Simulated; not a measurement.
# Li4Ta4Ge4O20, r2SCAN: a self-consistent calculation at fixed positions

Program: an electronic-structure code (development build), plane waves with its own PAW datasets. The cell is a slab in vacuum. It was generated, and needn't be a real material.

## Input

Lengths are in Å, energies in eV and positions fractional. Keys for the starting density, mixing and convergence are left out.

```yaml
crystal:
  lattice:
    - [7.653882, 0.0, 0.0]
    - [1.94413, -5.235259, 0.0]
    - [0.0, 0.0, 26.25167451]
  atoms:
    - { symbol: Li, position: [0.291714, 0.644451, 0.3381732] }
    - { symbol: Li, position: [0.549636, 0.413998, 0.53190157] }
    - { symbol: Li, position: [0.889319, 0.168226, 0.41081243] }
    - { symbol: Li, position: [0.141783, 0.924346, 0.59958455] }
    - { symbol: Ta, position: [0.219857, 0.78064, 0.46783736] }
    - { symbol: Ta, position: [0.466745, 0.526394, 0.66164671] }
    - { symbol: Ta, position: [0.715892, 0.788302, 0.47082368] }
    - { symbol: Ta, position: [0.978358, 0.530617, 0.66536041] }
    - { symbol: Ge, position: [0.806562, 0.594092, 0.34733949] }
    - { symbol: Ge, position: [0.048518, 0.340664, 0.53978481] }
    - { symbol: Ge, position: [0.376145, 0.249115, 0.40113097] }
    - { symbol: Ge, position: [0.623524, 0.002927, 0.58943468] }
    - { symbol: O, position: [0.495269, 0.712463, 0.48319199] }
    - { symbol: O, position: [0.740702, 0.461866, 0.67621113] }
    - { symbol: O, position: [0.958742, 0.884076, 0.45748436] }
    - { symbol: O, position: [0.20986, 0.623683, 0.64678281] }
    - { symbol: O, position: [0.273291, 0.561345, 0.40989169] }
    - { symbol: O, position: [0.537267, 0.320728, 0.60293596] }
    - { symbol: O, position: [0.38633, 0.2598, 0.33828838] }
    - { symbol: O, position: [0.653417, 0.016351, 0.5281034] }
    - { symbol: O, position: [0.874998, 0.272199, 0.33782835] }
    - { symbol: O, position: [0.144215, 0.996147, 0.52307454] }
    - { symbol: O, position: [0.803295, 0.569622, 0.41321238] }
    - { symbol: O, position: [0.04431, 0.312629, 0.60785173] }
    - { symbol: O, position: [0.951331, 0.758707, 0.32450578] }
    - { symbol: O, position: [0.20806, 0.491596, 0.51472219] }
    - { symbol: O, position: [0.563241, 0.735137, 0.32378887] }
    - { symbol: O, position: [0.822219, 0.520808, 0.51450579] }
    - { symbol: O, position: [0.227105, 0.064129, 0.42490427] }
    - { symbol: O, position: [0.462032, 0.845192, 0.61470882] }
    - { symbol: O, position: [0.606779, 0.072361, 0.42534824] }
    - { symbol: O, position: [0.85201, 0.838197, 0.61842741] }
kpoints:
  mp_grid: { grid: [3, 4, 1], shift: [0.5, 0.0, 0.0] }
magnetization:
  spin_polarized: false
scf:
  occupations: { method: cold, width: 0.125 }
  lower_state_search: "off"
hamiltonian:
  pseudopotentials: { kind: paw }
  xc: r2scan
efield:
  axis: 3
  dipole_correction: true
basis:
  ecutwfc: 500
```

## Result

- Free energy: -69184.8171 eV per cell, -2162.0255 eV per atom (its zero depends on the PAW datasets)
- Energy extrapolated to zero smearing: -69184.8141 eV per cell
- Valence electrons: 240
- k-points at the start of the run: 7
- Spin: not polarised

Electrons near each atom are the smooth valence density's integral over a sphere (radii in Å: Li 1.40, Ta 1.40, Ge 1.40, O 0.95). The spheres may overlap, only waves up to 11 Å⁻¹ are summed, and the values aren't ionic charges.

| Atom | Electrons |
|---|---|
| Li 1 | 2.85 |
| Li 2 | 3.11 |
| Li 3 | 3.16 |
| Li 4 | 3.06 |
| Ta 5 | 12.17 |
| Ta 6 | 11.46 |
| Ta 7 | 12.31 |
| Ta 8 | 11.29 |
| Ge 9 | 14.86 |
| Ge 10 | 14.20 |
| Ge 11 | 15.15 |
| Ge 12 | 15.06 |
| O 13 | 5.85 |
| O 14 | 5.71 |
| O 15 | 5.83 |
| O 16 | 5.81 |
| O 17 | 5.97 |
| O 18 | 5.92 |
| O 19 | 5.67 |
| O 20 | 5.99 |
| O 21 | 5.59 |
| O 22 | 5.86 |
| O 23 | 5.90 |
| O 24 | 5.83 |
| O 25 | 5.49 |
| O 26 | 5.73 |
| O 27 | 5.41 |
| O 28 | 5.88 |
| O 29 | 5.75 |
| O 30 | 5.66 |
| O 31 | 5.81 |
| O 32 | 5.71 |

Long-wave Fourier components of the smooth valence density, as its integral over the cell times exp(-iG·r), in electrons:

| h k l | d, Å | Re | Im |
|---|---|---|---|
| 0 0 1 | 26.252 | -185 | 0.13 |
| 0 0 2 | 13.126 | 65.0 | 0.73 |
| 0 0 3 | 8.751 | 27.4 | -2.58 |
| 1 0 0 | 7.175 | -0.97 | 11.3 |
| 1 0 1 | 6.921 | 1.76 | -4.29 |
| 1 0 -1 | 6.921 | -0.74 | -4.73 |
| 0 0 4 | 6.563 | -40.9 | 5.61 |
| 1 0 2 | 6.296 | 4.28 | -9.89 |
| 1 0 -2 | 6.296 | -0.72 | -7.12 |
| 1 0 3 | 5.548 | -17.4 | 17.4 |
| 1 0 -3 | 5.548 | 3.25 | 9.83 |
| 0 0 5 | 5.250 | 1.01 | -10.0 |
| 0 1 0 | 5.235 | -25.8 | 17.3 |
| 1 1 0 | 5.173 | -33.3 | 3.72 |

This state isn't known to be the ground state.
